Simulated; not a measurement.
# Na4HgP2, a composed functional: a self-consistent calculation at fixed positions

Program: an electronic-structure code (development build), plane waves with its own PAW datasets. The cell matches entry 7222946 of the Crystallography Open Database, at 0.990 times its volume per atom.

## Input

Lengths are in Å, energies in eV and positions fractional. Keys for the starting density, mixing and convergence are left out.

```yaml
crystal:
  lattice:
    - [4.990742, 0.0, 0.0]
    - [-2.495371, 4.322114, 0.0]
    - [0.0, -2.881406, 8.4531]
  atoms:
    - { symbol: Na, position: [0.2075, 0.415, 0.6225] }
    - { symbol: Na, position: [0.7925, 0.585, 0.3775] }
    - { symbol: Hg, position: [0.0, 0.0, 0.0] }
    - { symbol: P, position: [0.0933, 0.1866, 0.2799] }
    - { symbol: P, position: [0.9067, 0.8134, 0.7201] }
    - { symbol: Na, position: [0.4019, 0.8038, 0.2057] }
    - { symbol: Na, position: [0.5981, 0.1962, 0.7943] }
kpoints:
  mp_grid: { grid: [3, 3, 1], shift: [0, 0, 0] }
magnetization:
  spin_polarized: false
scf:
  occupations: { method: fermi_dirac, width: 0.0982 }
hamiltonian:
  pseudopotentials: { kind: paw }
  xc:
    exchange: pbe
    correlation: pbe
    exx: { coeff: 0.303, omega: 0.141 }
basis:
  ecutwfc: 420
```

## Result

The hybrid ran on the mesh above. Its free energy and density were then corrected to a 4×5×2 mesh, by adding the change that a PBE run showed between the two meshes.

- Free energy: -21279.2767 eV per cell, -3039.8967 eV per atom (its zero depends on the PAW datasets)
- Valence electrons: 66
- k-points at the start of the run: 4
- Spin: not polarised

Electrons near each atom are the smooth valence density's integral over a sphere (radii in Å: Na 1.40, Hg 1.40, P 1.39). The spheres may overlap, only waves up to 11 Å⁻¹ are summed, and the values aren't ionic charges.

| Atom | Electrons |
|---|---|
| Na 1 | 8.27 |
| Na 2 | 8.27 |
| Hg 3 | 18.77 |
| P 4 | 4.50 |
| P 5 | 4.50 |
| Na 6 | 8.27 |
| Na 7 | 8.27 |

Long-wave Fourier components of the smooth valence density, as its integral over the cell times exp(-iG·r), in electrons:

| h k l | d, Å | Re | Im |
|---|---|---|---|
| 0 0 1 | 8.453 | 9.40 | 0.00 |
| 1 0 0 | 4.261 | 12.7 | 0.00 |
| 1 -1 0 | 4.261 | 12.7 | 0.00 |
| 0 1 -1 | 4.261 | 12.7 | 0.00 |
| 0 0 2 | 4.227 | -2.95 | 0.00 |
| 1 0 -1 | 4.091 | 9.83 | 0.00 |
| 1 -1 1 | 4.091 | 9.84 | 0.00 |
| 0 1 0 | 4.091 | 9.83 | 0.00 |
| 0 1 -2 | 3.571 | 6.40 | 0.00 |
| 1 0 1 | 3.571 | 6.41 | 0.00 |
| 1 -1 -1 | 3.571 | 6.41 | 0.00 |
| 0 1 1 | 3.290 | 36.3 | 0.00 |
| 1 0 -2 | 3.290 | 36.3 | 0.00 |
| 1 -1 2 | 3.290 | 36.3 | 0.00 |

This state isn't known to be the ground state.
